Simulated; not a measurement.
# N4Cr2Cl8, PBE +U: a self-consistent calculation at fixed positions

Program: an electronic-structure code (development build), plane waves with its own PAW datasets. The cell is a known structure type with other elements put in, at an estimated volume. It was generated, and needn't be a real material.

## Input

Lengths are in Å, energies in eV and positions fractional. Keys for the starting density, mixing and convergence are left out.

```yaml
crystal:
  lattice:
    - [2.25748285, 6.77244855, -6.92303534]
    - [4.5149657, 0.0, 0.0]
    - [-2.25748285, 2.25748285, 6.92303534]
  atoms:
    - { symbol: "N", position: [0.319, 0.362, 0.043] }
    - { symbol: "N", position: [0.819, 0.362, 0.543] }
    - { symbol: "N", position: [0.181, 0.638, 0.457] }
    - { symbol: "N", position: [0.681, 0.638, 0.957] }
    - { symbol: Cr, position: [0.0, 0.0, 0.0], spin: 3.0 }
    - { symbol: Cr, position: [0.5, 0.0, 0.5], spin: 3.0 }
    - { symbol: Cl, position: [0.1728, 0.1544, 0.4816] }
    - { symbol: Cl, position: [0.6728, 0.1544, 0.9816] }
    - { symbol: Cl, position: [0.4228, 0.6544, 0.7316] }
    - { symbol: Cl, position: [0.9228, 0.6544, 0.2316] }
    - { symbol: Cl, position: [0.3272, 0.8456, 0.0184] }
    - { symbol: Cl, position: [0.8272, 0.8456, 0.5184] }
    - { symbol: Cl, position: [0.0772, 0.3456, 0.7684] }
    - { symbol: Cl, position: [0.5772, 0.3456, 0.2684] }
kpoints:
  mp_grid: { grid: [2, 4, 3], shift: [0.5, 0.0, 0.5] }
magnetization:
  spin_polarized: true
scf:
  occupations: { method: fermi_dirac }
hamiltonian:
  pseudopotentials: { kind: paw }
  xc: pbe
  hubbard:
    projectors: all-electron-ortho-atomic
    sites:
      - { species: Cr, l: d, u_eff: 2.75 }
      - { species: "N", l: p, u_eff: 0.0 }
    v: [{ species: [Cr, "N"], l: [d, p], v: 0.64, r_cut: 4.465 }]
basis:
  ecutwfc: 420
```

## Result

- Free energy: -16906.2407 eV per cell, -1207.5886 eV per atom (its zero depends on the PAW datasets)
- Energy extrapolated to zero smearing: -16906.1175 eV per cell
- Valence electrons: 104
- k-points at the start of the run: 12
- Spin: collinear
- Total spin moment of the cell: about 4.6 μB

Electrons near each atom are the smooth valence density's integral over a sphere (radii in Å: N 1.02, Cr 1.40, Cl 1.28). The spheres may overlap, only waves up to 11 Å⁻¹ are summed, and the values aren't ionic charges. The spin moments are the program's own, from other spheres that don't overlap.

| Atom | Electrons | Spin moment, μB |
|---|---|---|
| N 1 | 4.22 | -0.81 |
| N 2 | 4.22 | -0.81 |
| N 3 | 4.22 | -0.81 |
| N 4 | 4.22 | -0.81 |
| Cr 5 | 12.51 | 4.29 |
| Cr 6 | 12.51 | 4.29 |
| Cl 7 | 6.08 | -0.09 |
| Cl 8 | 6.08 | -0.09 |
| Cl 9 | 6.08 | -0.06 |
| Cl 10 | 6.08 | -0.06 |
| Cl 11 | 6.08 | -0.09 |
| Cl 12 | 6.08 | -0.09 |
| Cl 13 | 6.08 | -0.06 |
| Cl 14 | 6.08 | -0.06 |

Long-wave Fourier components of the smooth valence density, as its integral over the cell times exp(-iG·r), in electrons:

| h k l | d, Å | Re | Im |
|---|---|---|---|
| 1 0 -1 | 6.923 | 4.59 | 0.00 |
| 1 0 1 | 4.293 | 12.0 | 0.00 |
| 1 1 -1 | 4.293 | 12.0 | 0.00 |
| 0 1 0 | 4.293 | 12.0 | 0.00 |
| 2 0 0 | 4.293 | 12.0 | 0.00 |
| 2 0 -2 | 3.462 | -17.6 | 0.00 |
| 0 0 2 | 3.228 | 30.8 | 0.00 |
| 1 -1 -1 | 3.228 | 30.7 | 0.00 |
| 2 1 -2 | 3.228 | 30.7 | 0.00 |
| 3 0 -1 | 3.228 | 30.8 | 0.00 |
| 1 -1 1 | 3.193 | 2.84 | 0.00 |
| 2 1 0 | 3.193 | 2.87 | 0.00 |
| 0 1 -2 | 2.899 | 25.7 | 0.00 |
| 1 1 1 | 2.899 | 25.7 | 0.00 |

This state isn't known to be the ground state.
